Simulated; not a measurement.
# NAgO2, PBE with spin-orbit coupling: a self-consistent calculation at fixed positions

Program: an electronic-structure code (development build), plane waves with its own PAW datasets. The cell is strained, with displaced atoms. It was generated, and needn't be a real material.

## Input

Lengths are in Å, energies in eV and positions fractional. Keys for the starting density, mixing and convergence are left out.

```yaml
crystal:
  lattice:
    - [-1.737384, 3.147563, 2.582203]
    - [3.522691, -0.000414, 0.033127]
    - [1.736659, 3.14515, -2.579822]
  atoms:
    - { symbol: "N", position: [0.414708, 0.462658, 0.606739] }
    - { symbol: Ag, position: [0.961918, 0.977995, 0.009568] }
    - { symbol: O, position: [0.759427, 0.530628, 0.585461] }
    - { symbol: O, position: [0.392759, 0.58858, 0.233621] }
kpoints:
  mp_grid: { grid: [5, 6, 5], shift: [0.0, 0.5, 0.5] }
magnetization:
  noncollinear: true
  spin_orbit: true
scf:
  occupations: { method: fermi_dirac, width: 0.0586 }
hamiltonian:
  pseudopotentials: { kind: paw_fr }
  xc: pbe
basis:
  ecutwfc: 420
```

## Result

- Free energy: -9105.3479 eV per cell, -2276.3370 eV per atom (its zero depends on the PAW datasets)
- Energy extrapolated to zero smearing: -9105.3459 eV per cell
- Valence electrons: 36
- k-points at the start of the run: 75
- Spin: spinor wavefunctions, with every site's spin moment under 0.01 μB

Electrons near each atom are the smooth valence density's integral over a sphere (radii in Å: N 1.02, Ag 1.40, O 0.95). The spheres may overlap, only waves up to 11 Å⁻¹ are summed, and the values aren't ionic charges.

| Atom | Electrons |
|---|---|
| N 1 | 4.79 |
| Ag 2 | 17.84 |
| O 3 | 5.58 |
| O 4 | 5.48 |

Long-wave Fourier components of the smooth valence density, as the integral over the cell of the density times exp(-iG·r), in electrons:

| h k l | d, Å | Re | Im |
|---|---|---|---|
| 1 0 0 | 4.007 | 7.62 | 3.42 |
| 0 0 1 | 4.004 | 8.16 | -0.99 |
| 1 0 1 | 3.146 | 10.3 | 1.40 |
| 1 -1 0 | 3.074 | 17.8 | 2.04 |
| 0 1 1 | 3.073 | 20.9 | 0.68 |
| 0 1 0 | 2.941 | 1.54 | 4.05 |
| 1 -1 -1 | 2.890 | 4.09 | 4.56 |
| 1 0 -1 | 2.597 | 15.5 | -0.89 |
| 1 1 1 | 2.149 | 9.69 | 1.80 |
| 1 -1 1 | 2.148 | 11.7 | 3.39 |
| 2 -1 0 | 2.129 | 11.6 | -1.32 |
| 0 1 2 | 2.128 | 10.5 | 3.98 |
| 2 0 0 | 2.004 | 5.97 | 8.80 |
| 0 0 2 | 2.002 | 7.12 | -6.01 |

This state isn't known to be the ground state.
